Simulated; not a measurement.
# RuAg2, PBE +U: a self-consistent calculation at fixed positions

Program: an electronic-structure code (development build), plane waves with its own PAW datasets. The cell is a known structure type with other elements put in, at an estimated volume. It was generated, and needn't be a real material.

## Input

Lengths are in Å, energies in eV and positions fractional. Keys for the starting density, mixing and convergence are left out.

```yaml
crystal:
  lattice:
    - [3.311773, 0.0, 0.0]
    - [-1.655887, 2.86808, 0.0]
    - [0.0, 0.0, 5.471119]
  atoms:
    - { symbol: Ru, position: [0.0, 0.0, 0.0] }
    - { symbol: Ag, position: [0.3333, 0.6667, 0.75763] }
    - { symbol: Ag, position: [0.6667, 0.3333, 0.24237] }
kpoints:
  mp_grid: { grid: [6, 6, 4], shift: [0.0, 0.0, 0.5] }
magnetization:
  spin_polarized: false
scf:
  occupations: { method: fermi_dirac }
  lower_state_search: "off"
hamiltonian:
  pseudopotentials: { kind: paw }
  xc: pbe
  hubbard:
    projectors: all-electron-ortho-atomic
    sites: [{ species: Ag, l: d, u_eff: 1.61 }]
basis:
  ecutwfc: 420
```

## Result

- Free energy: -21052.8573 eV per cell, -7017.6191 eV per atom (its zero depends on the PAW datasets)
- Energy extrapolated to zero smearing: -21052.8245 eV per cell
- Valence electrons: 54
- k-points at the start of the run: 42
- Spin: not polarised

Electrons near each atom are the smooth valence density's integral over a sphere (radii in Å: Ru 1.40, Ag 1.40). The spheres may overlap, only waves up to 11 Å⁻¹ are summed, and the values aren't ionic charges.

| Atom | Electrons |
|---|---|
| Ru 1 | 15.94 |
| Ag 2 | 18.58 |
| Ag 3 | 18.58 |

Eigenvalues of the Hubbard occupation matrices (for one spin):

- Ag 2 4d: 0.94 0.94 0.99 0.99 0.99
- Ag 3 4d: 0.94 0.94 0.99 0.99 0.99

Long-wave Fourier components of the smooth valence density, as its integral over the cell times exp(-iG·r), in electrons:

| h k l | d, Å | Re | Im |
|---|---|---|---|
| 0 0 1 | 5.471 | 15.2 | 0.00 |
| 1 -1 0 | 2.868 | -2.89 | 0.00 |
| 0 1 0 | 2.868 | -2.88 | 0.00 |
| 1 0 0 | 2.868 | -2.88 | 0.00 |
| 0 0 2 | 2.736 | -14.5 | 0.00 |
| 1 -1 1 | 2.540 | -11.4 | 0.00 |
| 1 -1 -1 | 2.540 | 26.5 | 0.00 |
| 0 1 1 | 2.540 | -11.4 | 0.00 |
| 0 1 -1 | 2.540 | 26.5 | 0.00 |
| 1 0 1 | 2.540 | 26.5 | 0.00 |
| 1 0 -1 | 2.540 | -11.4 | 0.00 |
| 1 -1 2 | 1.980 | 12.5 | 0.00 |
| 1 -1 -2 | 1.980 | 15.2 | 0.00 |
| 0 1 2 | 1.980 | 12.5 | 0.00 |

This state isn't known to be the ground state.
